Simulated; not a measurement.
# Ir2O4, r2SCAN +U: a self-consistent calculation at fixed positions

Program: an electronic-structure code (development build), plane waves with its own PAW datasets. The cell is a known structure type with other elements put in, at an estimated volume. It was generated, and needn't be a real material.

## Input

Lengths are in Å, energies in eV and positions fractional. Keys for the starting density, mixing and convergence are left out.

```yaml
crystal:
  lattice:
    - [4.66035894, 0.0, 0.0]
    - [0.0, 4.66035894, 0.0]
    - [0.0, 0.0, 3.06349476]
  atoms:
    - { symbol: Ir, position: [0.0, 0.0, 0.0], spin: 5.0 }
    - { symbol: Ir, position: [0.5, 0.5, 0.5], spin: 5.0 }
    - { symbol: O, position: [0.304, 0.304, 0.0] }
    - { symbol: O, position: [0.696, 0.696, 0.0] }
    - { symbol: O, position: [0.804, 0.196, 0.5] }
    - { symbol: O, position: [0.196, 0.804, 0.5] }
kpoints:
  mp_grid: { grid: [4, 4, 6], shift: [0.0, 0.0, 0.5] }
magnetization:
  spin_polarized: true
scf:
  occupations: { method: fermi_dirac }
hamiltonian:
  pseudopotentials: { kind: paw }
  xc: r2scan
  hubbard:
    projectors: all-electron-ortho-atomic
    sites: [{ species: Ir, l: d, u_eff: 2.1 }]
basis:
  ecutwfc: 500
```

## Result

- Free energy: -26163.7306 eV per cell, -4360.6218 eV per atom (its zero depends on the PAW datasets)
- Energy extrapolated to zero smearing: -26163.6942 eV per cell
- Valence electrons: 58
- k-points at the start of the run: 18
- Spin: collinear
- Total spin moment of the cell: about 1.2 μB

Electrons near each atom are the smooth valence density's integral over a sphere (radii in Å: Ir 1.40, O 0.95). The spheres may overlap, only waves up to 11 Å⁻¹ are summed, and the values aren't ionic charges. The spin moments are the program's own, from other spheres that don't overlap.

| Atom | Electrons | Spin moment, μB |
|---|---|---|
| Ir 1 | 16.42 | 0.26 |
| Ir 2 | 16.42 | 0.26 |
| O 3 | 5.76 | 0.13 |
| O 4 | 5.76 | 0.13 |
| O 5 | 5.76 | 0.13 |
| O 6 | 5.76 | 0.13 |

Long-wave Fourier components of the smooth valence density, as its integral over the cell times exp(-iG·r), in electrons:

| h k l | d, Å | Re | Im |
|---|---|---|---|
| 1 1 0 | 3.295 | 23.2 | 0.00 |
| 1 -1 0 | 3.295 | 23.2 | 0.00 |
| 0 1 1 | 2.560 | 11.3 | 0.00 |
| 0 1 -1 | 2.560 | 11.3 | 0.00 |
| 1 0 1 | 2.560 | 11.3 | 0.00 |
| 1 0 -1 | 2.560 | 11.3 | 0.00 |
| 0 2 0 | 2.330 | 3.56 | 0.00 |
| 2 0 0 | 2.330 | 3.56 | 0.00 |
| 1 1 1 | 2.244 | -12.2 | 0.00 |
| 1 1 -1 | 2.244 | -12.2 | 0.00 |
| 1 -1 1 | 2.244 | 12.2 | 0.00 |
| 1 -1 -1 | 2.244 | 12.2 | 0.00 |
| 1 2 0 | 2.084 | 7.54 | 0.00 |
| 1 -2 0 | 2.084 | -7.54 | 0.00 |

This state isn't known to be the ground state.
